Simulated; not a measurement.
# Rh4Pr2, r2SCAN: a self-consistent calculation at fixed positions

Program: an electronic-structure code (development build), plane waves with its own PAW datasets. The cell is a known structure type with other elements put in, at an estimated volume. It was generated, and needn't be a real material.

## Input

Lengths are in Å, energies in eV and positions fractional. Keys for the starting density, mixing and convergence are left out.

```yaml
crystal:
  lattice:
    - [0.0, 3.712549, 3.712549]
    - [3.712549, 0.0, 3.712549]
    - [3.712549, 3.712549, 0.0]
  atoms:
    - { symbol: Rh, position: [0.625, 0.625, 0.625] }
    - { symbol: Rh, position: [0.125, 0.625, 0.625] }
    - { symbol: Rh, position: [0.625, 0.625, 0.125] }
    - { symbol: Rh, position: [0.625, 0.125, 0.625] }
    - { symbol: Pr, position: [0.0, 0.0, 0.0] }
    - { symbol: Pr, position: [0.25, 0.25, 0.25] }
kpoints:
  mp_grid: { grid: [4, 4, 4], shift: [0.0, 0.0, 0.0] }
magnetization:
  spin_polarized: false
scf:
  occupations: { method: fermi_dirac }
  lower_state_search: standard
hamiltonian:
  pseudopotentials: { kind: paw }
  xc: r2scan
basis:
  ecutwfc: 500
```

## Result

- Free energy: -39560.6198 eV per cell, -6593.4366 eV per atom (its zero depends on the PAW datasets)
- Energy extrapolated to zero smearing: -39560.3554 eV per cell
- Valence electrons: 94
- k-points at the start of the run: 8
- Spin: not polarised

Electrons near each atom are the smooth valence density's integral over a sphere (radii in Å: Rh 1.40, Pr 1.40). The spheres may overlap, only waves up to 11 Å⁻¹ are summed, and the values aren't ionic charges.

| Atom | Electrons |
|---|---|
| Rh 1 | 16.55 |
| Rh 2 | 16.55 |
| Rh 3 | 16.55 |
| Rh 4 | 16.55 |
| Pr 5 | 10.61 |
| Pr 6 | 10.61 |

Long-wave Fourier components of the smooth valence density, as its integral over the cell times exp(-iG·r), in electrons:

| h k l | d, Å | Re | Im |
|---|---|---|---|
| 0 0 1 | 4.287 | -10.7 | 10.7 |
| 0 1 0 | 4.287 | -10.7 | 10.7 |
| 1 0 0 | 4.287 | -10.7 | 10.7 |
| 1 1 1 | 4.287 | -10.7 | -10.7 |
| 1 2 1 | 2.625 | 8.82 | 0.00 |
| 2 1 1 | 2.625 | 8.82 | 0.00 |
| 0 1 -1 | 2.625 | 8.82 | 0.00 |
| 1 0 -1 | 2.625 | 8.82 | 0.00 |
| 1 1 2 | 2.625 | 8.82 | 0.00 |
| 1 -1 0 | 2.625 | 8.82 | 0.00 |
| 1 1 -1 | 2.239 | 14.3 | -14.3 |
| 1 2 0 | 2.239 | 14.3 | 14.3 |
| 1 2 2 | 2.239 | 14.3 | -14.3 |
| 2 1 0 | 2.239 | 14.3 | 14.3 |

This state isn't known to be the ground state.
